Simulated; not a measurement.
# O4V4Li4, r2SCAN: a self-consistent calculation at fixed positions

Program: an electronic-structure code (development build), plane waves with its own PAW datasets. The cell is a known structure type with other elements put in, at an estimated volume. It was generated, and needn't be a real material.

## Input

Lengths are in Å, energies in eV and positions fractional. Keys for the starting density, mixing and convergence are left out.

```yaml
crystal:
  lattice:
    - [0.0, 0.0, 3.82919627]
    - [4.2795714, -4.2795714, 1.91459814]
    - [4.2795714, 4.2795714, -1.91459814]
  atoms:
    - { symbol: O, position: [0.0, 0.3071, 0.3071] }
    - { symbol: O, position: [0.3071, 0.6929, 0.3071] }
    - { symbol: O, position: [0.0, 0.6929, 0.6929] }
    - { symbol: O, position: [0.6929, 0.3071, 0.6929] }
    - { symbol: V, position: [0.1569, 0.0, 0.3138] }
    - { symbol: V, position: [0.1569, 0.6862, 0.0] }
    - { symbol: V, position: [0.8431, 0.0, 0.6862] }
    - { symbol: V, position: [0.8431, 0.3138, 0.0] }
    - { symbol: Li, position: [0.1376, 0.3624, 0.6376] }
    - { symbol: Li, position: [0.5, 0.3624, 0.3624] }
    - { symbol: Li, position: [0.8624, 0.6376, 0.3624] }
    - { symbol: Li, position: [0.5, 0.6376, 0.6376] }
kpoints:
  mp_grid: { grid: [5, 3, 3], shift: [0.5, 0.5, 0.5] }
magnetization:
  spin_polarized: false
scf:
  occupations: { method: fermi_dirac }
  lower_state_search: "off"
hamiltonian:
  pseudopotentials: { kind: paw }
  xc: r2scan
basis:
  ecutwfc: 500
```

## Result

- Free energy: -14768.2351 eV per cell, -1230.6863 eV per atom (its zero depends on the PAW datasets)
- Energy extrapolated to zero smearing: -14768.0627 eV per cell
- Valence electrons: 88
- k-points at the start of the run: 16
- Spin: not polarised

Electrons near each atom are the smooth valence density's integral over a sphere (radii in Å: O 0.95, V 1.40, Li 1.40). The spheres may overlap, only waves up to 11 Å⁻¹ are summed, and the values aren't ionic charges.

| Atom | Electrons |
|---|---|
| O 1 | 5.85 |
| O 2 | 5.85 |
| O 3 | 5.85 |
| O 4 | 5.85 |
| V 5 | 12.66 |
| V 6 | 12.66 |
| V 7 | 12.66 |
| V 8 | 12.66 |
| Li 9 | 3.66 |
| Li 10 | 3.66 |
| Li 11 | 3.66 |
| Li 12 | 3.66 |

Long-wave Fourier components of the smooth valence density, as its integral over the cell times exp(-iG·r), in electrons:

| h k l | d, Å | Re | Im |
|---|---|---|---|
| 0 1 0 | 6.052 | -0.45 | 0.00 |
| 0 0 1 | 6.052 | -0.45 | 0.00 |
| 0 1 1 | 4.280 | -9.59 | 0.00 |
| 0 1 -1 | 4.280 | -9.59 | 0.00 |
| 1 0 0 | 3.495 | 25.0 | 0.00 |
| 1 0 -1 | 3.495 | 25.0 | 0.00 |
| 1 1 0 | 3.495 | 25.0 | 0.00 |
| 1 1 -1 | 3.495 | 25.0 | 0.00 |
| 0 2 0 | 3.026 | -9.05 | 0.00 |
| 0 0 2 | 3.026 | -9.05 | 0.00 |
| 1 0 1 | 2.707 | -12.9 | 0.00 |
| 1 0 -2 | 2.707 | -12.8 | 0.00 |
| 1 1 1 | 2.707 | -12.9 | 0.00 |
| 1 1 -2 | 2.707 | -12.8 | 0.00 |

This state isn't known to be the ground state.
